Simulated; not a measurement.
# Yb2S4Li2, PBE: a self-consistent calculation at fixed positions

Program: an electronic-structure code (development build), plane waves with its own PAW datasets. The cell is a known structure type with other elements put in, at an estimated volume. It was generated, and needn't be a real material.

## Input

Lengths are in Å, energies in eV and positions fractional. Keys for the starting density, mixing and convergence are left out.

```yaml
crystal:
  lattice:
    - [1.88319194, 1.08726127, 6.35132501]
    - [-1.88319094, 3.26178481, 0.0]
    - [5.64957382, -1.08726127, -6.35132501]
  atoms:
    - { symbol: Yb, position: [0.0, 0.0, 0.0], spin: 1.0 }
    - { symbol: Yb, position: [0.5, 0.0, 0.5], spin: 1.0 }
    - { symbol: S, position: [0.01446, 0.74277, 0.24277], spin: 0.0 }
    - { symbol: S, position: [0.51446, 0.74277, 0.74277], spin: 0.0 }
    - { symbol: S, position: [0.48554, 0.25723, 0.25723], spin: 0.0 }
    - { symbol: S, position: [0.98554, 0.25723, 0.75723], spin: 0.0 }
    - { symbol: Li, position: [0.0, 0.5, 0.5], spin: 0.0 }
    - { symbol: Li, position: [0.5, 0.5, 0.0], spin: 0.0 }
kpoints:
  mp_grid: { grid: [4, 6, 3], shift: [0.5, 0.0, 0.0] }
magnetization:
  spin_polarized: true
scf:
  occupations: { method: fermi_dirac }
hamiltonian:
  pseudopotentials: { kind: paw }
  xc: pbe
basis:
  ecutwfc: 420
```

## Result

- Free energy: -31620.0617 eV per cell, -3952.5077 eV per atom (its zero depends on the PAW datasets)
- Energy extrapolated to zero smearing: -31619.8961 eV per cell
- Valence electrons: 78
- k-points at the start of the run: 36 (the crystal's symmetry wasn't imposed)
- Spin: collinear
- Total spin moment of the cell: about 1.1 μB

Electrons near each atom are the smooth valence density's integral over a sphere (radii in Å: Yb 1.40, S 1.32, Li 1.40). The spheres may overlap, only waves up to 11 Å⁻¹ are summed, and the values aren't ionic charges. The spin moments are the program's own, from other spheres that don't overlap.

| Atom | Electrons | Spin moment, μB |
|---|---|---|
| Yb 1 | 22.19 | 0.45 |
| Yb 2 | 22.19 | 0.45 |
| S 3 | 5.44 | 0.05 |
| S 4 | 5.44 | 0.05 |
| S 5 | 5.44 | 0.05 |
| S 6 | 5.44 | 0.05 |
| Li 7 | 2.47 | 0.00 |
| Li 8 | 2.46 | 0.00 |

Long-wave Fourier components of the smooth valence density, as its integral over the cell times exp(-iG·r), in electrons:

| h k l | d, Å | Re | Im |
|---|---|---|---|
| 1 0 -1 | 6.351 | 40.8 | 0.00 |
| 0 1 0 | 3.215 | 29.7 | 0.00 |
| 1 0 1 | 3.215 | 29.7 | 0.00 |
| 0 1 -2 | 3.215 | 29.7 | 0.00 |
| 2 0 -2 | 3.176 | 26.3 | 0.00 |
| 1 1 -1 | 3.086 | 25.7 | 0.00 |
| 0 0 2 | 3.086 | 25.7 | 0.00 |
| 1 -1 1 | 3.086 | 25.7 | 0.00 |
| 1 -1 -1 | 2.691 | 42.5 | 0.00 |
| 2 0 0 | 2.691 | 42.5 | 0.00 |
| 1 1 -3 | 2.691 | 42.5 | 0.00 |
| 2 1 -2 | 2.478 | 23.8 | 0.00 |
| 1 0 -3 | 2.478 | 23.8 | 0.00 |
| 2 -1 0 | 2.478 | 23.8 | 0.00 |

This state isn't known to be the ground state.
